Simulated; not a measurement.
# Bi4Ir2, PBE: a self-consistent calculation at fixed positions

Program: an electronic-structure code (development build), plane waves with its own PAW datasets. The cell is disordered. It was generated, and needn't be a real material.

## Input

Lengths are in Å, energies in eV and positions fractional. Keys for the starting density, mixing and convergence are left out.

```yaml
crystal:
  lattice:
    - [5.873857, -0.892364, 0.189531]
    - [-0.885074, 7.116445, -1.432515]
    - [-0.796375, 0.400268, 5.260866]
  atoms:
    - { symbol: Bi, position: [0.735487, 0.666755, 0.716045] }
    - { symbol: Bi, position: [0.544019, 0.372615, 0.147902] }
    - { symbol: Bi, position: [0.948603, 0.038434, 0.292098] }
    - { symbol: Bi, position: [0.368693, 0.887932, 0.978722] }
    - { symbol: Ir, position: [0.998954, 0.326922, 0.839783] }
    - { symbol: Ir, position: [0.176207, 0.607022, 0.41178] }
kpoints:
  mp_grid: { grid: [3, 3, 4], shift: [0.0, 0.0, 0.0] }
magnetization:
  spin_polarized: false
scf:
  occupations: { method: fermi_dirac }
  lower_state_search: "off"
hamiltonian:
  pseudopotentials: { kind: paw }
  xc: pbe
basis:
  ecutwfc: 420
```

## Result

- Free energy: -73449.7398 eV per cell, -12241.6233 eV per atom (its zero depends on the PAW datasets)
- Energy extrapolated to zero smearing: -73449.5969 eV per cell
- Valence electrons: 94
- k-points at the start of the run: 19
- Spin: not polarised

Electrons near each atom are the smooth valence density's integral over a sphere (radii in Å: Bi 1.40, Ir 1.40). The spheres may overlap, only waves up to 11 Å⁻¹ are summed, and the values aren't ionic charges.

| Atom | Electrons |
|---|---|
| Bi 1 | 12.62 |
| Bi 2 | 12.60 |
| Bi 3 | 12.60 |
| Bi 4 | 12.63 |
| Ir 5 | 15.38 |
| Ir 6 | 15.37 |

Long-wave Fourier components of the smooth valence density, as its integral over the cell times exp(-iG·r), in electrons:

| h k l | d, Å | Re | Im |
|---|---|---|---|
| 0 1 0 | 6.965 | -12.1 | 3.21 |
| 1 0 0 | 5.645 | 11.5 | -2.58 |
| 0 0 1 | 5.238 | 8.64 | -3.17 |
| 1 -1 0 | 5.177 | -5.00 | 8.05 |
| 0 1 -1 | 4.508 | 12.2 | -4.25 |
| 1 0 -1 | 4.193 | -3.62 | -3.56 |
| 0 1 1 | 3.925 | 2.99 | -18.8 |
| 1 1 0 | 3.872 | 6.85 | -8.68 |
| 1 -1 -1 | 3.762 | -0.50 | -2.08 |
| 1 -1 1 | 3.607 | -8.21 | -8.31 |
| 1 0 1 | 3.563 | -20.5 | 4.91 |
| 0 2 0 | 3.482 | 0.79 | 4.21 |
| 1 1 -1 | 3.444 | -25.9 | 7.66 |
| 1 -2 0 | 3.441 | -1.33 | 8.15 |

This state isn't known to be the ground state.
